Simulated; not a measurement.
# ScPd2In, r2SCAN: a self-consistent calculation at fixed positions

Program: an electronic-structure code (development build), plane waves with its own PAW datasets. The cell is a known structure type with other elements put in, then strained and with its atoms displaced. It was generated, and needn't be a real material.

## Input

Lengths are in Å, energies in eV and positions fractional. Keys for the starting density, mixing and convergence are left out.

```yaml
crystal:
  lattice:
    - [-0.022415, 3.178308, 3.265572]
    - [3.237375, -0.044139, 3.287295]
    - [3.148194, 3.110851, 0.045041]
  atoms:
    - { symbol: Sc, position: [0.533557, 0.504732, 0.4577] }
    - { symbol: Pd, position: [0.348927, 0.261138, 0.185912] }
    - { symbol: Pd, position: [0.824403, 0.696499, 0.792236] }
    - { symbol: In, position: [0.940873, 0.063004, 0.981166] }
kpoints:
  mp_grid: { grid: [5, 5, 5], shift: [0.0, 0.0, 0.5] }
magnetization:
  spin_polarized: false
scf:
  occupations: { method: methfessel_paxton, width: 0.0467 }
  lower_state_search: "off"
hamiltonian:
  pseudopotentials: { kind: paw }
  xc: r2scan
basis:
  ecutwfc: 500
```

## Result

- Free energy: -21724.9654 eV per cell, -5431.2413 eV per atom (its zero depends on the PAW datasets)
- Energy extrapolated to zero smearing: -21724.9654 eV per cell
- Valence electrons: 60
- k-points at the start of the run: 63
- Spin: not polarised

Electrons near each atom are the smooth valence density's integral over a sphere (radii in Å: Sc 1.40, Pd 1.40, In 1.40). The spheres may overlap, only waves up to 11 Å⁻¹ are summed, and the values aren't ionic charges.

| Atom | Electrons |
|---|---|
| Sc 1 | 9.80 |
| Pd 2 | 17.73 |
| Pd 3 | 17.64 |
| In 4 | 12.07 |

Long-wave Fourier components of the smooth valence density, as its integral over the cell times exp(-iG·r), in electrons:

| h k l | d, Å | Re | Im |
|---|---|---|---|
| 0 1 0 | 3.764 | -4.61 | -3.99 |
| 1 0 0 | 3.731 | -0.74 | 5.89 |
| 1 1 1 | 3.693 | 0.12 | 1.14 |
| 0 0 1 | 3.626 | 10.4 | -0.28 |
| 1 1 0 | 3.253 | -7.23 | 7.78 |
| 0 1 1 | 3.202 | -9.73 | -5.54 |
| 1 0 1 | 3.165 | -7.34 | 15.0 |
| 1 2 1 | 2.306 | 27.7 | -5.41 |
| 1 -1 0 | 2.292 | 22.6 | -8.05 |
| 2 1 1 | 2.277 | 20.8 | -12.1 |
| 0 1 -1 | 2.260 | 24.4 | -3.14 |
| 1 0 -1 | 2.259 | 22.6 | -9.97 |
| 1 1 2 | 2.212 | 24.9 | -1.81 |
| 1 2 0 | 1.968 | 6.86 | -2.70 |

This state isn't known to be the ground state.
